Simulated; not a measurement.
# Mn2Sr2, PBE: a self-consistent calculation at fixed positions

Program: an electronic-structure code (development build), plane waves with its own PAW datasets. The cell is a known structure type with other elements put in, at an estimated volume. It was generated, and needn't be a real material.

## Input

Lengths are in Å, energies in eV and positions fractional. Keys for the starting density, mixing and convergence are left out.

```yaml
crystal:
  lattice:
    - [2.16669357, 3.75281843, 0.0]
    - [-2.16669357, 3.75281843, 0.0]
    - [0.0, 0.0, 7.06804942]
  atoms:
    - { symbol: Mn, position: [0.33333, 0.33334, 0.0], spin: 4.5, spin_axis: [0.35383, 0.23169, -0.90616] }
    - { symbol: Mn, position: [0.66666, 0.66667, 0.5], spin: 4.5, spin_axis: [0.31715, -0.80551, -0.50056] }
    - { symbol: Sr, position: [0.33333, 0.33334, 0.385] }
    - { symbol: Sr, position: [0.66666, 0.66667, 0.885] }
kpoints:
  mp_grid: { grid: [5, 5, 3], shift: [0.0, 0.0, 0.5] }
magnetization:
  noncollinear: true
  spin_orbit: false
scf:
  occupations: { method: fermi_dirac, width: 0.0113 }
hamiltonian:
  pseudopotentials: { kind: paw }
  xc: pbe
basis:
  ecutwfc: 420
```

## Result

- Free energy: -14878.2510 eV per cell, -3719.5627 eV per atom (its zero depends on the PAW datasets)
- Energy extrapolated to zero smearing: -14878.2504 eV per cell
- Valence electrons: 50
- k-points at the start of the run: 10
- Spin: spinor wavefunctions
- Total spin moment of the cell: about (2.4, -2.1, -5.1) μB

Electrons near each atom are the smooth valence density's integral over a sphere (radii in Å: Mn 1.40, Sr 1.40). The spheres may overlap, only waves up to 11 Å⁻¹ are summed, and the values aren't ionic charges. The spin moments are the program's own, under a smooth weight round each atom that overlaps its neighbours', so an atom can show some of a neighbour's spin and they needn't add up to the total.

| Atom | Electrons | Spin moment (x, y, z), μB |
|---|---|---|
| Mn 1 | 14.28 | 1.26, -1.06, -2.64 |
| Mn 2 | 14.28 | 1.26, -1.09, -2.63 |
| Sr 3 | 8.31 | -0.01, 0.01, 0.01 |
| Sr 4 | 8.31 | -0.01, 0.01, 0.01 |

Long-wave Fourier components of the smooth valence density, as its integral over the cell times exp(-iG·r), in electrons:

| h k l | d, Å | Re | Im |
|---|---|---|---|
| 1 1 0 | 3.753 | -17.4 | 0.00 |
| 0 1 0 | 3.753 | -17.4 | 0.00 |
| 1 0 0 | 3.753 | -17.4 | 0.00 |
| 0 0 2 | 3.534 | 24.1 | 10.8 |
| 0 1 1 | 3.315 | -5.85 | -12.4 |
| 0 1 -1 | 3.315 | 5.85 | -12.4 |
| 1 0 1 | 3.315 | -5.85 | -12.4 |
| 1 0 -1 | 3.315 | 5.85 | -12.4 |
| 1 1 1 | 3.315 | 5.85 | 12.4 |
| 1 1 -1 | 3.315 | -5.85 | 12.4 |
| 0 1 2 | 2.573 | -9.85 | -3.76 |
| 0 1 -2 | 2.573 | -9.85 | 3.76 |
| 1 0 2 | 2.573 | -9.85 | -3.76 |
| 1 0 -2 | 2.573 | -9.85 | 3.76 |

This state isn't known to be the ground state.
